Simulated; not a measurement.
# Au4Sn4Na4Ag, r2SCAN: a self-consistent calculation at fixed positions

Program: an electronic-structure code (development build), plane waves with its own PAW datasets. The cell is a crystal's, with a point defect. It was generated, and needn't be a real material.

## Input

Lengths are in Å, energies in eV and positions fractional. Keys for the starting density, mixing and convergence are left out.

```yaml
crystal:
  lattice:
    - [7.918811, 0.027106, -0.024045]
    - [0.029325, 8.52985, 0.011318]
    - [-0.01457, 0.006339, 4.837482]
  atoms:
    - { symbol: Au, position: [0.226133, 0.382589, 0.264512] }
    - { symbol: Au, position: [0.798295, 0.636111, 0.717836] }
    - { symbol: Au, position: [0.673022, 0.123056, 0.292188] }
    - { symbol: Au, position: [0.326139, 0.897315, 0.746858] }
    - { symbol: Sn, position: [0.330971, 0.075516, 0.292762] }
    - { symbol: Sn, position: [0.63369, 0.94084, 0.767338] }
    - { symbol: Sn, position: [0.832478, 0.421688, 0.279208] }
    - { symbol: Sn, position: [0.153067, 0.533308, 0.748191] }
    - { symbol: Na, position: [0.492208, 0.675468, 0.248664] }
    - { symbol: Na, position: [0.514051, 0.352991, 0.790207] }
    - { symbol: Na, position: [0.011196, 0.829666, 0.262222] }
    - { symbol: Na, position: [0.021762, 0.150723, 0.735821] }
    - { symbol: Ag, position: [0.407213, 0.62896, 0.712041] }
kpoints:
  mp_grid: { grid: [3, 2, 4], shift: [0.5, 0.5, 0.5] }
magnetization:
  spin_polarized: false
scf:
  occupations: { method: fermi_dirac, width: 0.0436 }
  lower_state_search: "off"
hamiltonian:
  pseudopotentials: { kind: paw }
  xc: r2scan
basis:
  ecutwfc: 500
```

## Result

- Free energy: -90366.6210 eV per cell, -6951.2785 eV per atom (its zero depends on the PAW datasets)
- Energy extrapolated to zero smearing: -90366.6004 eV per cell
- Valence electrons: 187
- k-points at the start of the run: 12
- Spin: not polarised

Electrons near each atom are the smooth valence density's integral over a sphere (radii in Å: Au 1.40, Sn 1.40, Na 1.40, Ag 1.40). The spheres may overlap, only waves up to 11 Å⁻¹ are summed, and the values aren't ionic charges.

| Atom | Electrons |
|---|---|
| Au 1 | 17.85 |
| Au 2 | 17.78 |
| Au 3 | 17.85 |
| Au 4 | 18.12 |
| Sn 5 | 12.24 |
| Sn 6 | 12.28 |
| Sn 7 | 12.09 |
| Sn 8 | 12.53 |
| Na 9 | 8.43 |
| Na 10 | 8.32 |
| Na 11 | 8.16 |
| Na 12 | 8.18 |
| Ag 13 | 18.65 |

Long-wave Fourier components of the smooth valence density, as its integral over the cell times exp(-iG·r), in electrons:

| h k l | d, Å | Re | Im |
|---|---|---|---|
| 0 1 0 | 8.530 | -10.7 | 9.45 |
| 1 0 0 | 7.919 | -24.5 | -12.9 |
| 1 1 0 | 5.823 | -12.0 | -3.87 |
| 1 -1 0 | 5.784 | -16.6 | 14.3 |
| 0 0 1 | 4.837 | -15.9 | 16.1 |
| 0 2 0 | 4.265 | 19.0 | -12.5 |
| 0 1 1 | 4.213 | -39.6 | -8.25 |
| 0 1 -1 | 4.203 | 41.6 | 7.65 |
| 1 0 -1 | 4.139 | -5.62 | 10.5 |
| 1 0 1 | 4.117 | 6.15 | -11.9 |
| 2 0 0 | 3.959 | -22.2 | 11.7 |
| 1 2 0 | 3.766 | 18.2 | 2.21 |
| 1 -2 0 | 3.744 | -21.1 | -17.1 |
| 1 1 -1 | 3.726 | -15.8 | -3.92 |

This state isn't known to be the ground state.
